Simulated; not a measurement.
# Mo2Sn2B2, r2SCAN: a self-consistent calculation at fixed positions

Program: an electronic-structure code (development build), plane waves with its own PAW datasets. The cell is a known structure type with other elements put in, at an estimated volume. It was generated, and needn't be a real material.

## Input

Lengths are in Å, energies in eV and positions fractional. Keys for the starting density, mixing and convergence are left out.

```yaml
crystal:
  lattice:
    - [3.51186, 0.0, 0.0]
    - [1.75593, -7.642389, 0.0]
    - [0.0, 0.0, -3.396581]
  atoms:
    - { symbol: Mo, position: [0.41052, 0.17896, 0.75] }
    - { symbol: Mo, position: [0.58948, 0.82104, 0.25] }
    - { symbol: Sn, position: [0.19849, 0.60302, 0.75] }
    - { symbol: Sn, position: [0.80151, 0.39698, 0.25] }
    - { symbol: B, position: [0.9662, 0.0676, 0.25] }
    - { symbol: B, position: [0.0338, 0.9324, 0.75] }
kpoints:
  mp_grid: { grid: [5, 3, 5], shift: [0.0, 0.0, 0.0] }
magnetization:
  spin_polarized: false
scf:
  occupations: { method: fermi_dirac }
  lower_state_search: "off"
hamiltonian:
  pseudopotentials: { kind: paw }
  xc: r2scan
basis:
  ecutwfc: 500
```

## Result

- Free energy: -22323.2023 eV per cell, -3720.5337 eV per atom (its zero depends on the PAW datasets)
- Energy extrapolated to zero smearing: -22323.1365 eV per cell
- Valence electrons: 62
- k-points at the start of the run: 24
- Spin: not polarised

Electrons near each atom are the smooth valence density's integral over a sphere (radii in Å: Mo 1.40, Sn 1.40, B 1.15). The spheres may overlap, only waves up to 11 Å⁻¹ are summed, and the values aren't ionic charges.

| Atom | Electrons |
|---|---|
| Mo 1 | 12.49 |
| Mo 2 | 12.49 |
| Sn 3 | 12.47 |
| Sn 4 | 12.47 |
| B 5 | 2.70 |
| B 6 | 2.70 |

Long-wave Fourier components of the smooth valence density, as its integral over the cell times exp(-iG·r), in electrons:

| h k l | d, Å | Re | Im |
|---|---|---|---|
| 0 1 0 | 7.642 | -4.44 | 0.00 |
| 0 2 0 | 3.821 | -4.21 | 0.00 |
| 1 0 0 | 3.423 | -5.90 | 0.00 |
| 1 1 0 | 3.423 | -5.90 | 0.00 |
| 0 1 1 | 3.104 | 3.06 | 0.00 |
| 0 1 -1 | 3.104 | -3.06 | 0.00 |
| 1 2 0 | 2.892 | -9.30 | 0.00 |
| 1 -1 0 | 2.892 | -9.30 | 0.00 |
| 0 3 0 | 2.547 | -6.68 | 0.00 |
| 0 2 1 | 2.539 | 21.7 | 0.00 |
| 0 2 -1 | 2.539 | -21.7 | 0.00 |
| 1 0 1 | 2.411 | 19.0 | 0.00 |
| 1 0 -1 | 2.411 | -19.0 | 0.00 |
| 1 1 1 | 2.411 | -19.0 | 0.00 |

This state isn't known to be the ground state.
